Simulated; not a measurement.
# Ni5Tb, a composed functional: a self-consistent calculation at fixed positions

Program: an electronic-structure code (development build), plane waves with its own PAW datasets. The cell matches entry 1523789 of the Crystallography Open Database, at 1.024 times its volume per atom.

## Input

Lengths are in Å, energies in eV and positions fractional. Keys for the starting density, mixing and convergence are left out.

```yaml
crystal:
  lattice:
    - [4.93223163, 0.0, 0.0]
    - [-2.46611581, 4.27143958, 0.0]
    - [0.0, 0.0, 3.99698215]
  atoms:
    - { symbol: Ni, position: [0.5, 0.0, 0.5], spin: 2.0 }
    - { symbol: Ni, position: [0.5, 0.5, 0.5], spin: 2.0 }
    - { symbol: Ni, position: [0.0, 0.5, 0.5], spin: 2.0 }
    - { symbol: Ni, position: [0.3333, 0.6667, 0.0], spin: 2.0 }
    - { symbol: Ni, position: [0.6666, 0.3333, 0.0], spin: 2.0 }
    - { symbol: Tb, position: [0.0, 0.0, 0.0], spin: -6.0 }
  symmetry: { detect: false, time_reversal: true }
kpoints:
  mp_grid: { grid: [4, 4, 5], shift: [0.0, 0.0, 0.5] }
magnetization:
  spin_polarized: true
scf:
  occupations: { method: fermi_dirac, width: 0.0267 }
  lower_state_search: "off"
hamiltonian:
  pseudopotentials: { kind: paw }
  xc:
    exchange: { pbe: { weight: 1.0, kappa: 0.906, mu: 0.2638 } }
    correlation: { pbe: 1.0 }
basis:
  ecutwfc: 420
```

## Result

- Free energy: -39293.8529 eV per cell, -6548.9755 eV per atom (its zero depends on the PAW datasets)
- Energy extrapolated to zero smearing: -39293.8436 eV per cell
- Valence electrons: 109
- k-points at the start of the run: 42
- Spin: collinear
- Total spin moment of the cell: about -7.8 μB

Electrons near each atom are the smooth valence density's integral over a sphere (radii in Å: Ni 1.38, Tb 1.40). The spheres may overlap, only waves up to 11 Å⁻¹ are summed, and the values aren't ionic charges. The spin moments are the program's own, from other spheres that don't overlap.

| Atom | Electrons | Spin moment, μB |
|---|---|---|
| Ni 1 | 17.85 | -0.45 |
| Ni 2 | 17.85 | -0.45 |
| Ni 3 | 17.85 | -0.43 |
| Ni 4 | 17.87 | -0.38 |
| Ni 5 | 17.87 | -0.38 |
| Tb 6 | 16.77 | -5.86 |

Long-wave Fourier components of the smooth valence density, as its integral over the cell times exp(-iG·r), in electrons:

| h k l | d, Å | Re | Im |
|---|---|---|---|
| 0 1 0 | 4.271 | -16.7 | 0.00 |
| 1 0 0 | 4.271 | -16.7 | 0.00 |
| 1 -1 0 | 4.271 | -16.7 | 0.00 |
| 0 0 1 | 3.997 | -1.30 | 0.00 |
| 0 1 1 | 2.918 | 11.3 | 0.00 |
| 0 1 -1 | 2.918 | 11.3 | 0.00 |
| 1 0 1 | 2.918 | 11.3 | 0.00 |
| 1 0 -1 | 2.918 | 11.3 | 0.00 |
| 1 -1 1 | 2.918 | 11.3 | 0.00 |
| 1 -1 -1 | 2.918 | 11.3 | 0.00 |
| 1 1 0 | 2.466 | 21.8 | 0.01 |
| 1 -2 0 | 2.466 | 21.8 | 0.01 |
| 2 -1 0 | 2.466 | 21.8 | 0.02 |
| 0 2 0 | 2.136 | 30.2 | 0.00 |

This state isn't known to be the ground state. An open f shell has many self-consistent states, and a run often ends in a higher one.
